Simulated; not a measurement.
# Cd2In4S8, r2SCAN: a self-consistent calculation at fixed positions

Program: an electronic-structure code (development build), plane waves with its own PAW datasets. The cell is strained, with displaced atoms. It was generated, and needn't be a real material. It carries a charge of +2 e.

## Input

Lengths are in Å, energies in eV and positions fractional. Keys for the starting density, mixing and convergence are left out.

```yaml
crystal:
  lattice:
    - [0.062377, 5.43255, 5.346615]
    - [5.366415, 0.068567, 5.340425]
    - [5.371859, 5.431805, 0.063123]
  atoms:
    - { symbol: Cd, position: [0.988878, 0.982732, 0.998524] }
    - { symbol: Cd, position: [0.253435, 0.249561, 0.252636] }
    - { symbol: In, position: [0.655799, 0.61138, 0.604219] }
    - { symbol: In, position: [0.119767, 0.653849, 0.588679] }
    - { symbol: In, position: [0.63584, 0.599216, 0.122081] }
    - { symbol: In, position: [0.646898, 0.135626, 0.589233] }
    - { symbol: S, position: [0.345341, 0.366436, 0.405267] }
    - { symbol: S, position: [0.40135, 0.877787, 0.878334] }
    - { symbol: S, position: [0.36766, 0.38917, 0.868599] }
    - { symbol: S, position: [0.877259, 0.376823, 0.856619] }
    - { symbol: S, position: [0.853923, 0.383101, 0.403604] }
    - { symbol: S, position: [0.847361, 0.883141, 0.821089] }
    - { symbol: S, position: [0.390316, 0.885326, 0.340641] }
    - { symbol: S, position: [0.859016, 0.878908, 0.400836] }
kpoints:
  mp_grid: { grid: [3, 3, 3], shift: [0.5, 0.0, 0.0] }
magnetization:
  spin_polarized: false
scf:
  occupations: { method: fermi_dirac, width: 0.0573 }
  lower_state_search: "off"
hamiltonian:
  pseudopotentials: { kind: paw }
  xc: r2scan
total_charge: 2
basis:
  ecutwfc: 500
```

## Result

- Free energy: -46252.8141 eV per cell, -3303.7724 eV per atom (its zero depends on the PAW datasets)
- Energy extrapolated to zero smearing: -46252.7584 eV per cell
- Valence electrons: 138
- k-points at the start of the run: 14
- Spin: not polarised

Electrons near each atom are the smooth valence density's integral over a sphere (radii in Å: Cd 1.40, In 1.40, S 1.32). The spheres may overlap, only waves up to 11 Å⁻¹ are summed, and the values aren't ionic charges.

| Atom | Electrons |
|---|---|
| Cd 1 | 18.68 |
| Cd 2 | 19.08 |
| In 3 | 11.43 |
| In 4 | 11.39 |
| In 5 | 11.25 |
| In 6 | 11.55 |
| S 7 | 5.37 |
| S 8 | 5.17 |
| S 9 | 5.19 |
| S 10 | 5.31 |
| S 11 | 5.48 |
| S 12 | 5.41 |
| S 13 | 5.32 |
| S 14 | 5.49 |

Long-wave Fourier components of the smooth valence density, as the integral over the cell of the density times exp(-iG·r), in electrons:

| h k l | d, Å | Re | Im |
|---|---|---|---|
| 1 1 1 | 6.251 | 2.48 | 1.94 |
| 1 0 0 | 6.155 | 3.98 | 3.60 |
| 0 0 1 | 6.153 | -4.60 | -4.10 |
| 0 1 0 | 6.146 | 1.66 | -1.81 |
| 1 0 1 | 5.397 | -6.28 | 1.21 |
| 0 1 1 | 5.337 | -0.27 | 1.97 |
| 1 1 0 | 5.311 | 0.12 | 3.14 |
| 1 1 2 | 3.819 | 30.6 | 3.10 |
| 2 1 1 | 3.810 | 31.1 | 1.37 |
| 1 2 1 | 3.785 | 29.6 | 0.79 |
| 1 -1 0 | 3.772 | 30.0 | -4.53 |
| 0 1 -1 | 3.762 | 29.8 | 0.51 |
| 1 0 -1 | 3.745 | 29.4 | -5.04 |
| 2 1 2 | 3.273 | 26.8 | -19.5 |

This state isn't known to be the ground state.
